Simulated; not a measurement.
# S8Ag4Au2P2, PBE: a self-consistent calculation at fixed positions

Program: an electronic-structure code (development build), plane waves with its own PAW datasets. The cell is disordered. It was generated, and needn't be a real material.

## Input

Lengths are in Å, energies in eV and positions fractional. Keys for the starting density, mixing and convergence are left out.

```yaml
crystal:
  lattice:
    - [8.228479, 0.518461, 0.221357]
    - [0.157729, 6.914591, 1.38549]
    - [-1.105282, -1.130841, 6.505132]
  atoms:
    - { symbol: S, position: [0.505213, 0.235847, 0.697422] }
    - { symbol: S, position: [0.038623, 0.083583, 0.262703] }
    - { symbol: S, position: [0.299138, 0.435382, 0.399909] }
    - { symbol: S, position: [0.045735, 0.016559, 0.667454] }
    - { symbol: Ag, position: [0.221702, 0.30022, 0.921443] }
    - { symbol: Ag, position: [0.739831, 0.886878, 0.791547] }
    - { symbol: S, position: [0.498068, 0.007697, 0.064716] }
    - { symbol: S, position: [0.633689, 0.547286, 0.565861] }
    - { symbol: Au, position: [0.530067, 0.509957, 0.12412] }
    - { symbol: Au, position: [0.970629, 0.407575, 0.512458] }
    - { symbol: P, position: [0.04694, 0.671726, 0.012365] }
    - { symbol: P, position: [0.295978, 0.814635, 0.262536] }
    - { symbol: Ag, position: [0.828619, 0.314508, 0.924653] }
    - { symbol: Ag, position: [0.800914, 0.791576, 0.283183] }
    - { symbol: S, position: [0.672138, 0.179945, 0.384251] }
    - { symbol: S, position: [0.207376, 0.66703, 0.686098] }
kpoints:
  mp_grid: { grid: [3, 3, 3], shift: [0.5, 0.5, 0.5] }
magnetization:
  spin_polarized: false
scf:
  occupations: { method: fermi_dirac }
  lower_state_search: "off"
hamiltonian:
  pseudopotentials: { kind: paw }
  xc: pbe
basis:
  ecutwfc: 420
```

## Result

- Free energy: -65376.6916 eV per cell, -4086.0432 eV per atom (its zero depends on the PAW datasets)
- Energy extrapolated to zero smearing: -65376.5119 eV per cell
- Valence electrons: 172
- k-points at the start of the run: 14
- Spin: not polarised

Electrons near each atom are the smooth valence density's integral over a sphere (radii in Å: S 1.32, Ag 1.40, Au 1.40, P 1.39). The spheres may overlap, only waves up to 11 Å⁻¹ are summed, and the values aren't ionic charges.

| Atom | Electrons |
|---|---|
| S 1 | 4.92 |
| S 2 | 4.94 |
| S 3 | 4.93 |
| S 4 | 4.91 |
| Ag 5 | 17.77 |
| Ag 6 | 17.76 |
| S 7 | 4.93 |
| S 8 | 4.94 |
| Au 9 | 17.54 |
| Au 10 | 17.54 |
| P 11 | 3.89 |
| P 12 | 3.83 |
| Ag 13 | 17.76 |
| Ag 14 | 17.77 |
| S 15 | 4.89 |
| S 16 | 4.91 |

Long-wave Fourier components of the smooth valence density, as its integral over the cell times exp(-iG·r), in electrons:

| h k l | d, Å | Re | Im |
|---|---|---|---|
| 1 0 0 | 8.120 | 12.3 | 29.8 |
| 0 1 0 | 7.021 | -21.4 | -14.6 |
| 0 0 1 | 6.615 | 15.9 | 3.43 |
| 1 1 0 | 5.575 | -15.2 | 3.38 |
| 1 0 -1 | 5.559 | -17.4 | -13.3 |
| 1 -1 0 | 5.081 | 21.2 | 20.1 |
| 0 1 1 | 4.902 | 18.6 | -4.51 |
| 1 0 1 | 4.785 | -13.5 | 8.43 |
| 0 1 -1 | 4.732 | -17.6 | -19.2 |
| 1 1 -1 | 4.433 | 8.58 | 9.72 |
| 1 -1 -1 | 4.287 | 25.4 | 17.8 |
| 1 1 1 | 4.112 | 2.65 | -10.6 |
| 2 0 0 | 4.060 | -17.1 | 3.65 |
| 1 -1 1 | 3.814 | 1.05 | -12.2 |

This state isn't known to be the ground state.
